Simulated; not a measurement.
# N4P2Li, PBE with spin-orbit coupling: a self-consistent calculation at fixed positions

Program: an electronic-structure code (development build), plane waves with its own PAW datasets. The cell is a crystal's, with a point defect. It was generated, and needn't be a real material.

## Input

Lengths are in Å, energies in eV and positions fractional. Keys for the starting density, mixing and convergence are left out.

```yaml
crystal:
  lattice:
    - [-0.006943, 4.336555, -0.005843]
    - [4.490136, -0.006943, 0.053515]
    - [2.199966, 2.169351, -3.464243]
  atoms:
    - { symbol: "N", position: [0.375308, 0.288501, 0.749303] }
    - { symbol: "N", position: [0.713836, 0.122196, 0.237907] }
    - { symbol: "N", position: [0.881673, 0.982544, 0.720622] }
    - { symbol: "N", position: [0.058487, 0.611017, 0.251647] }
    - { symbol: P, position: [0.996403, 0.987905, 0.02204] }
    - { symbol: P, position: [0.753258, 0.245822, 0.499965] }
    - { symbol: Li, position: [0.255583, 0.758088, 0.472777] }
kpoints:
  mp_grid: { grid: [5, 5, 5], shift: [0.5, 0.5, 0.5] }
magnetization:
  noncollinear: true
  spin_orbit: true
scf:
  occupations: { method: fermi_dirac }
hamiltonian:
  pseudopotentials: { kind: paw_fr }
  xc: pbe
total_charge: 2
basis:
  ecutwfc: 420
```

## Result

- Free energy: -3265.2212 eV per cell, -466.4602 eV per atom (its zero depends on the PAW datasets)
- Energy extrapolated to zero smearing: -3265.1343 eV per cell
- Valence electrons: 31
- k-points at the start of the run: 63
- Spin: spinor wavefunctions, with every site's spin moment under 0.01 μB

Electrons near each atom are the smooth valence density's integral over a sphere (radii in Å: N 1.02, P 1.39, Li 1.40). The spheres may overlap, only waves up to 11 Å⁻¹ are summed, and the values aren't ionic charges.

| Atom | Electrons |
|---|---|
| N 1 | 5.13 |
| N 2 | 5.23 |
| N 3 | 5.18 |
| N 4 | 5.10 |
| P 5 | 7.83 |
| P 6 | 8.37 |
| Li 7 | 3.31 |

Long-wave Fourier components of the smooth valence density, as its integral over the cell times exp(-iG·r), in electrons:

| h k l | d, Å | Re | Im |
|---|---|---|---|
| 0 1 0 | 3.817 | 5.27 | -3.66 |
| 0 1 1 | 3.735 | 5.12 | 2.78 |
| 1 0 1 | 3.687 | 3.75 | -3.27 |
| 1 0 0 | 3.679 | 5.01 | 2.47 |
| 0 0 1 | 3.487 | -2.49 | -0.70 |
| 1 -1 0 | 3.124 | -2.35 | 1.04 |
| 1 1 1 | 3.114 | -1.64 | -0.21 |
| 1 -1 1 | 2.348 | 3.13 | 9.05 |
| 1 1 0 | 2.340 | 3.72 | 8.78 |
| 1 1 2 | 2.306 | 3.79 | -9.14 |
| 1 -1 -1 | 2.306 | 2.21 | -9.28 |
| 0 2 1 | 2.245 | -3.99 | -0.47 |
| 2 0 1 | 2.168 | -4.67 | 0.12 |
| 0 1 -1 | 2.085 | -2.02 | -2.84 |

A later search on this cell and these settings reached a state 15 meV per atom lower, so the state above isn't the ground state.
